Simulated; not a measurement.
# Y6Si6Rh4, a composed functional: a self-consistent calculation at fixed positions

Program: an electronic-structure code (development build), plane waves with its own PAW datasets. The cell is a known structure type with other elements put in, then strained and with its atoms displaced. It was generated, and needn't be a real material.

## Input

Lengths are in Å, energies in eV and positions fractional. Keys for the starting density, mixing and convergence are left out.

```yaml
crystal:
  lattice:
    - [4.310125, -0.038161, -0.042803]
    - [2.201494, -5.18575, -0.089969]
    - [0.14096, -0.185588, -14.067017]
  atoms:
    - { symbol: "Y", position: [0.346128, 0.253607, 0.754756] }
    - { symbol: "Y", position: [0.640998, 0.749596, 0.25216] }
    - { symbol: Si, position: [0.364381, 0.268586, 0.962954] }
    - { symbol: Si, position: [0.634006, 0.780966, 0.456865] }
    - { symbol: Si, position: [0.621287, 0.76482, 0.039767] }
    - { symbol: Si, position: [0.360879, 0.229246, 0.536253] }
    - { symbol: "Y", position: [0.080966, 0.82833, 0.887873] }
    - { symbol: "Y", position: [0.906089, 0.135817, 0.40149] }
    - { symbol: "Y", position: [0.888371, 0.190957, 0.110759] }
    - { symbol: "Y", position: [0.097137, 0.827694, 0.618816] }
    - { symbol: Rh, position: [0.188287, 0.58092, 0.40971] }
    - { symbol: Rh, position: [0.790495, 0.411626, 0.896517] }
    - { symbol: Rh, position: [0.77039, 0.40446, 0.588919] }
    - { symbol: Rh, position: [0.202437, 0.583309, 0.090722] }
    - { symbol: Si, position: [0.659308, 0.664555, 0.759921] }
    - { symbol: Si, position: [0.322685, 0.301431, 0.247047] }
kpoints:
  mp_grid: { grid: [5, 4, 2], shift: [0.0, 0.5, 0.5] }
magnetization:
  spin_polarized: false
scf:
  occupations: { method: methfessel_paxton, width: 0.2083 }
  lower_state_search: "off"
hamiltonian:
  pseudopotentials: { kind: paw }
  xc: { exchange: rpbe, correlation: lyp }
basis:
  ecutwfc: 420
```

## Result

- Free energy: -52606.6906 eV per cell, -3287.9182 eV per atom (its zero depends on the PAW datasets)
- Energy extrapolated to zero smearing: -52606.6936 eV per cell
- Valence electrons: 158
- k-points at the start of the run: 20
- Spin: not polarised

Electrons near each atom are the smooth valence density's integral over a sphere (radii in Å: Y 1.40, Si 1.40, Rh 1.40). The spheres may overlap, only waves up to 11 Å⁻¹ are summed, and the values aren't ionic charges.

| Atom | Electrons |
|---|---|
| Y 1 | 8.92 |
| Y 2 | 8.90 |
| Si 3 | 3.59 |
| Si 4 | 3.63 |
| Si 5 | 3.48 |
| Si 6 | 3.61 |
| Y 7 | 8.95 |
| Y 8 | 8.99 |
| Y 9 | 8.94 |
| Y 10 | 8.90 |
| Rh 11 | 16.43 |
| Rh 12 | 16.56 |
| Rh 13 | 16.37 |
| Rh 14 | 16.48 |
| Si 15 | 3.61 |
| Si 16 | 3.39 |

Long-wave Fourier components of the smooth valence density, as its integral over the cell times exp(-iG·r), in electrons:

| h k l | d, Å | Re | Im |
|---|---|---|---|
| 0 0 1 | 14.061 | -0.60 | 1.85 |
| 0 0 2 | 7.031 | 17.2 | 1.78 |
| 0 1 0 | 5.165 | -34.9 | -1.16 |
| 0 1 1 | 4.890 | 9.96 | -0.86 |
| 0 1 -1 | 4.808 | -14.8 | 1.18 |
| 0 0 3 | 4.687 | -5.59 | -2.59 |
| 0 1 2 | 4.215 | -13.5 | -0.44 |
| 0 1 -2 | 4.111 | -10.7 | -1.63 |
| 1 1 0 | 4.002 | 19.4 | 2.89 |
| 1 0 0 | 3.952 | 20.7 | 1.39 |
| 1 1 1 | 3.878 | 12.0 | 3.09 |
| 1 1 -1 | 3.821 | -14.6 | -4.23 |
| 1 0 1 | 3.813 | -8.91 | -1.30 |
| 1 0 -1 | 3.797 | 8.52 | -0.42 |

This state isn't known to be the ground state.
